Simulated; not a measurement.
# Si2C2, PBE: a self-consistent calculation at fixed positions

Program: an electronic-structure code (development build), plane waves with its own PAW datasets. The cell is a known structure type with other elements put in, at an estimated volume. It was generated, and needn't be a real material.

## Input

Lengths are in Å, energies in eV and positions fractional. Keys for the starting density, mixing and convergence are left out.

```yaml
crystal:
  lattice:
    - [3.842505, 0.0, 0.0]
    - [-1.921253, 3.32771, 0.0]
    - [0.0, 0.0, 5.417632]
  atoms:
    - { symbol: Si, position: [0.3333, 0.6667, 0.075] }
    - { symbol: Si, position: [0.6667, 0.3333, 0.925] }
    - { symbol: C, position: [0.3333, 0.6667, 0.337963] }
    - { symbol: C, position: [0.6667, 0.3333, 0.662037] }
kpoints:
  mp_grid: { grid: [5, 5, 4], shift: [0.0, 0.0, 0.5] }
magnetization:
  spin_polarized: false
scf:
  occupations: { method: fermi_dirac }
  lower_state_search: "off"
hamiltonian:
  pseudopotentials: { kind: paw }
  xc: pbe
basis:
  ecutwfc: 420
```

## Result

- Free energy: -1757.5481 eV per cell, -439.3870 eV per atom (its zero depends on the PAW datasets)
- Energy extrapolated to zero smearing: -1757.5089 eV per cell
- Valence electrons: 16
- k-points at the start of the run: 30
- Spin: not polarised

Electrons near each atom are the smooth valence density's integral over a sphere (radii in Å: Si 1.40, C 1.06). The spheres may overlap, only waves up to 11 Å⁻¹ are summed, and the values aren't ionic charges.

| Atom | Electrons |
|---|---|
| Si 1 | 4.74 |
| Si 2 | 4.74 |
| C 3 | 3.71 |
| C 4 | 3.71 |

Long-wave Fourier components of the smooth valence density, as its integral over the cell times exp(-iG·r), in electrons:

| h k l | d, Å | Re | Im |
|---|---|---|---|
| 0 0 1 | 5.418 | 1.01 | 0.00 |
| 0 1 0 | 3.328 | -3.98 | 0.00 |
| 1 0 0 | 3.328 | -3.98 | 0.00 |
| 1 -1 0 | 3.328 | -3.98 | 0.00 |
| 0 1 1 | 2.836 | 4.30 | 0.00 |
| 0 1 -1 | 2.836 | -3.80 | 0.00 |
| 1 0 1 | 2.836 | -3.80 | 0.00 |
| 1 0 -1 | 2.836 | 4.30 | 0.00 |
| 1 -1 1 | 2.836 | 4.30 | 0.00 |
| 1 -1 -1 | 2.836 | -3.80 | 0.00 |
| 0 0 2 | 2.709 | -1.31 | 0.00 |
| 0 1 2 | 2.101 | -0.79 | 0.00 |
| 0 1 -2 | 2.101 | 2.16 | 0.00 |
| 1 0 2 | 2.101 | 2.16 | 0.00 |

This state isn't known to be the ground state.
